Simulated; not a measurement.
# Se2Pr2, r2SCAN: a self-consistent calculation at fixed positions

Program: an electronic-structure code (development build), plane waves with its own PAW datasets. The cell is strained, with displaced atoms. It was generated, and needn't be a real material.

## Input

Lengths are in Å, energies in eV and positions fractional. Keys for the starting density, mixing and convergence are left out.

```yaml
crystal:
  lattice:
    - [-3.061323, 6.090916, 3.020903]
    - [2.937952, -0.041642, 2.980816]
    - [2.898027, 2.964669, -0.001718]
  atoms:
    - { symbol: Se, position: [0.249905, 0.725966, 0.531285] }
    - { symbol: Se, position: [0.731175, 0.217835, 0.527741] }
    - { symbol: Pr, position: [0.010824, 0.986782, 0.0089] }
    - { symbol: Pr, position: [0.497936, 0.518976, 0.959296] }
kpoints:
  mp_grid: { grid: [3, 5, 5], shift: [0.0, 0.5, 0.0] }
magnetization:
  spin_polarized: false
scf:
  occupations: { method: fermi_dirac, width: 0.0302 }
  lower_state_search: standard
hamiltonian:
  pseudopotentials: { kind: paw }
  xc: r2scan
basis:
  ecutwfc: 500
```

## Result

- Free energy: -24859.0276 eV per cell, -6214.7569 eV per atom (its zero depends on the PAW datasets)
- Energy extrapolated to zero smearing: -24858.9793 eV per cell
- Valence electrons: 58
- k-points at the start of the run: 38
- Spin: not polarised

Electrons near each atom are the smooth valence density's integral over a sphere (radii in Å: Se 1.40, Pr 1.40). The spheres may overlap, only waves up to 11 Å⁻¹ are summed, and the values aren't ionic charges.

| Atom | Electrons |
|---|---|
| Se 1 | 15.28 |
| Se 2 | 15.24 |
| Pr 3 | 10.42 |
| Pr 4 | 10.47 |

Long-wave Fourier components of the smooth valence density, as the integral over the cell of the density times exp(-iG·r), in electrons:

| h k l | d, Å | Re | Im |
|---|---|---|---|
| 1 0 0 | 7.002 | -1.77 | -0.99 |
| 0 1 0 | 3.604 | 0.63 | 1.53 |
| 1 0 1 | 3.588 | 1.88 | -2.97 |
| 0 1 1 | 3.530 | -0.84 | -0.73 |
| 2 0 0 | 3.501 | -10.1 | -3.61 |
| 1 -1 0 | 3.470 | -10.4 | 2.68 |
| 0 0 1 | 3.409 | -10.3 | 5.69 |
| 1 1 1 | 3.406 | -10.4 | -0.47 |
| 2 0 1 | 3.014 | 32.6 | -0.96 |
| 1 1 0 | 2.992 | 32.2 | 4.57 |
| 1 -1 -1 | 2.947 | 32.3 | 0.28 |
| 2 -1 0 | 2.775 | 1.85 | -1.95 |
| 2 1 1 | 2.742 | 3.20 | -0.99 |
| 1 0 -1 | 2.719 | 1.08 | 1.36 |

This state isn't known to be the ground state. Spin polarisation was switched off, and a magnetic state may lie much lower.
